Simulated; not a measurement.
# H2Al2Sr, r2SCAN: a self-consistent calculation at fixed positions

Program: an electronic-structure code (development build), plane waves with its own PAW datasets. The cell is strained, with displaced atoms. It was generated, and needn't be a real material.

## Input

Lengths are in Å, energies in eV and positions fractional. Keys for the starting density, mixing and convergence are left out.

```yaml
crystal:
  lattice:
    - [2.33959, 4.042903, -0.001763]
    - [-2.327532, 4.035941, -0.003398]
    - [0.001706, -0.003108, 4.856774]
  atoms:
    - { symbol: H, position: [0.319414, 0.339244, 0.08152] }
    - { symbol: H, position: [0.664103, 0.645462, 0.911869] }
    - { symbol: Al, position: [0.352216, 0.33694, 0.479751] }
    - { symbol: Al, position: [0.646656, 0.653273, 0.622975] }
    - { symbol: Sr, position: [0.934775, 0.018995, 0.988983] }
kpoints:
  mp_grid: { grid: [5, 5, 4], shift: [0.5, 0.0, 0.5] }
magnetization:
  spin_polarized: false
scf:
  occupations: { method: fermi_dirac }
  lower_state_search: "off"
hamiltonian:
  pseudopotentials: { kind: paw }
  xc: r2scan
basis:
  ecutwfc: 500
```

## Result

- Free energy: -4668.5303 eV per cell, -933.7061 eV per atom (its zero depends on the PAW datasets)
- Energy extrapolated to zero smearing: -4668.5276 eV per cell
- Valence electrons: 18
- k-points at the start of the run: 50
- Spin: not polarised

Electrons near each atom are the smooth valence density's integral over a sphere (radii in Å: H 0.66, Al 1.40, Sr 1.40). The spheres may overlap, only waves up to 11 Å⁻¹ are summed, and the values aren't ionic charges.

| Atom | Electrons |
|---|---|
| H 1 | 0.63 |
| H 2 | 0.78 |
| Al 3 | 1.97 |
| Al 4 | 2.40 |
| Sr 5 | 7.99 |

Long-wave Fourier components of the smooth valence density, as its integral over the cell times exp(-iG·r), in electrons:

| h k l | d, Å | Re | Im |
|---|---|---|---|
| 0 0 1 | 4.857 | 5.57 | 1.54 |
| 1 0 0 | 4.046 | 3.35 | 2.47 |
| 1 1 0 | 4.039 | 4.25 | 1.64 |
| 0 1 0 | 4.036 | 3.76 | -0.81 |
| 1 0 -1 | 3.109 | 5.53 | 1.94 |
| 1 0 1 | 3.109 | 3.15 | 2.03 |
| 1 1 -1 | 3.108 | 3.25 | 0.92 |
| 0 1 -1 | 3.106 | 5.48 | -0.54 |
| 1 1 1 | 3.104 | 5.32 | 1.45 |
| 0 1 1 | 3.102 | 3.51 | -0.40 |
| 0 0 2 | 2.428 | 4.24 | 0.32 |
| 2 1 0 | 2.336 | 3.57 | 2.24 |
| 1 -1 0 | 2.334 | 3.93 | 1.59 |
| 1 2 0 | 2.329 | 4.19 | 0.72 |

This state isn't known to be the ground state.
